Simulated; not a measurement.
# Lu3GeGa2Mn3, PBE: a self-consistent calculation at fixed positions

Program: an electronic-structure code (development build), plane waves with its own PAW datasets. The cell is a known structure type with other elements put in, at an estimated volume. It was generated, and needn't be a real material.

## Input

Lengths are in Å, energies in eV and positions fractional. Keys for the starting density, mixing and convergence are left out.

```yaml
crystal:
  lattice:
    - [3.426873, 5.935517, 0.0]
    - [-3.426873, 5.935517, 0.0]
    - [0.0, 0.0, 4.18261]
  atoms:
    - { symbol: Lu, position: [0.566, 0.434, 0.5] }
    - { symbol: Lu, position: [0.434, 0.0, 0.5] }
    - { symbol: Lu, position: [0.0, 0.566, 0.5] }
    - { symbol: Ge, position: [0.0, 0.0, 0.5] }
    - { symbol: Ga, position: [0.3333, 0.3334, 0.0] }
    - { symbol: Ga, position: [0.6667, 0.6666, 0.0] }
    - { symbol: Mn, position: [0.249, 0.751, 0.0] }
    - { symbol: Mn, position: [0.751, 0.0, 0.0] }
    - { symbol: Mn, position: [0.0, 0.249, 0.0] }
kpoints:
  mp_grid: { grid: [3, 3, 4], shift: [0.0, 0.0, 0.0] }
magnetization:
  spin_polarized: false
scf:
  occupations: { method: fermi_dirac }
  lower_state_search: "off"
hamiltonian:
  pseudopotentials: { kind: paw }
  xc: pbe
basis:
  ecutwfc: 420
```

## Result

- Free energy: -67755.3067 eV per cell, -7528.3674 eV per atom (its zero depends on the PAW datasets)
- Energy extrapolated to zero smearing: -67755.0153 eV per cell
- Valence electrons: 160
- k-points at the start of the run: 12
- Spin: not polarised

Electrons near each atom are the smooth valence density's integral over a sphere (radii in Å: Lu 1.40, Ge 1.40, Ga 1.40, Mn 1.40). The spheres may overlap, only waves up to 11 Å⁻¹ are summed, and the values aren't ionic charges.

| Atom | Electrons |
|---|---|
| Lu 1 | 22.88 |
| Lu 2 | 22.88 |
| Lu 3 | 22.88 |
| Ge 4 | 12.95 |
| Ga 5 | 12.29 |
| Ga 6 | 12.29 |
| Mn 7 | 14.35 |
| Mn 8 | 14.35 |
| Mn 9 | 14.35 |

Long-wave Fourier components of the smooth valence density, as its integral over the cell times exp(-iG·r), in electrons:

| h k l | d, Å | Re | Im |
|---|---|---|---|
| 0 1 0 | 5.936 | -3.99 | 0.00 |
| 1 0 0 | 5.936 | -3.97 | 0.00 |
| 1 1 0 | 5.936 | -3.97 | 0.00 |
| 0 0 1 | 4.183 | -13.5 | 0.00 |
| 1 -1 0 | 3.427 | -2.56 | -6.12 |
| 1 2 0 | 3.427 | -2.56 | -6.12 |
| 2 1 0 | 3.427 | -2.56 | 6.12 |
| 0 1 1 | 3.419 | 6.46 | 0.00 |
| 0 1 -1 | 3.419 | 6.46 | 0.00 |
| 1 0 1 | 3.419 | 6.47 | 0.00 |
| 1 0 -1 | 3.419 | 6.47 | 0.00 |
| 1 1 1 | 3.419 | 6.47 | 0.00 |
| 1 1 -1 | 3.419 | 6.47 | 0.00 |
| 0 2 0 | 2.968 | 30.4 | 0.00 |

This state isn't known to be the ground state.
